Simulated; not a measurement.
# Ga4Dy2Si, PBE: a self-consistent calculation at fixed positions

Program: an electronic-structure code (development build), plane waves with its own PAW datasets. The cell is a crystal's, with a point defect. It was generated, and needn't be a real material.

## Input

Lengths are in Å, energies in eV and positions fractional. Keys for the starting density, mixing and convergence are left out.

```yaml
crystal:
  lattice:
    - [2.20786, 3.74322, 0.011987]
    - [-2.17483, 3.724151, 0.010435]
    - [0.003006, 0.025071, 8.439263]
  atoms:
    - { symbol: Ga, position: [0.325788, 0.326192, 0.256629] }
    - { symbol: Ga, position: [0.356243, 0.305902, 0.754246] }
    - { symbol: Ga, position: [0.69935, 0.690137, 0.241105] }
    - { symbol: Ga, position: [0.655246, 0.681218, 0.747701] }
    - { symbol: Dy, position: [0.008401, 0.999518, 0.002126] }
    - { symbol: Dy, position: [0.97988, 0.027997, 0.501767] }
    - { symbol: Si, position: [0.380044, 0.263245, 0.012204] }
kpoints:
  mp_grid: { grid: [5, 5, 2], shift: [0.0, 0.0, 0.5] }
magnetization:
  spin_polarized: false
scf:
  occupations: { method: fermi_dirac }
  lower_state_search: "off"
hamiltonian:
  pseudopotentials: { kind: paw }
  xc: pbe
basis:
  ecutwfc: 420
```

## Result

- Free energy: -36971.5120 eV per cell, -5281.6446 eV per atom (its zero depends on the PAW datasets)
- Energy extrapolated to zero smearing: -36970.7953 eV per cell
- Valence electrons: 96
- k-points at the start of the run: 25
- Spin: not polarised

Electrons near each atom are the smooth valence density's integral over a sphere (radii in Å: Ga 1.40, Dy 1.40, Si 1.40). The spheres may overlap, only waves up to 11 Å⁻¹ are summed, and the values aren't ionic charges.

| Atom | Electrons |
|---|---|
| Ga 1 | 12.54 |
| Ga 2 | 12.45 |
| Ga 3 | 12.13 |
| Ga 4 | 12.15 |
| Dy 5 | 18.32 |
| Dy 6 | 17.84 |
| Si 7 | 4.25 |

Long-wave Fourier components of the smooth valence density, as its integral over the cell times exp(-iG·r), in electrons:

| h k l | d, Å | Re | Im |
|---|---|---|---|
| 0 0 1 | 8.439 | 3.79 | -0.28 |
| 0 0 2 | 4.220 | -9.25 | -1.13 |
| 1 0 0 | 3.794 | 7.87 | 0.85 |
| 0 1 0 | 3.765 | 12.6 | -4.31 |
| 1 1 0 | 3.733 | 3.65 | 1.74 |
| 1 0 1 | 3.465 | -1.02 | -6.99 |
| 1 0 -1 | 3.456 | -1.11 | 0.95 |
| 0 1 1 | 3.442 | 0.75 | 1.93 |
| 0 1 -1 | 3.435 | -0.48 | 0.75 |
| 1 1 1 | 3.422 | 0.72 | 3.86 |
| 1 1 -1 | 3.407 | -3.01 | -2.13 |
| 1 0 2 | 2.826 | 42.6 | -1.25 |
| 1 0 -2 | 2.816 | 38.3 | 0.08 |
| 0 0 3 | 2.813 | 0.39 | -0.47 |

This state isn't known to be the ground state.
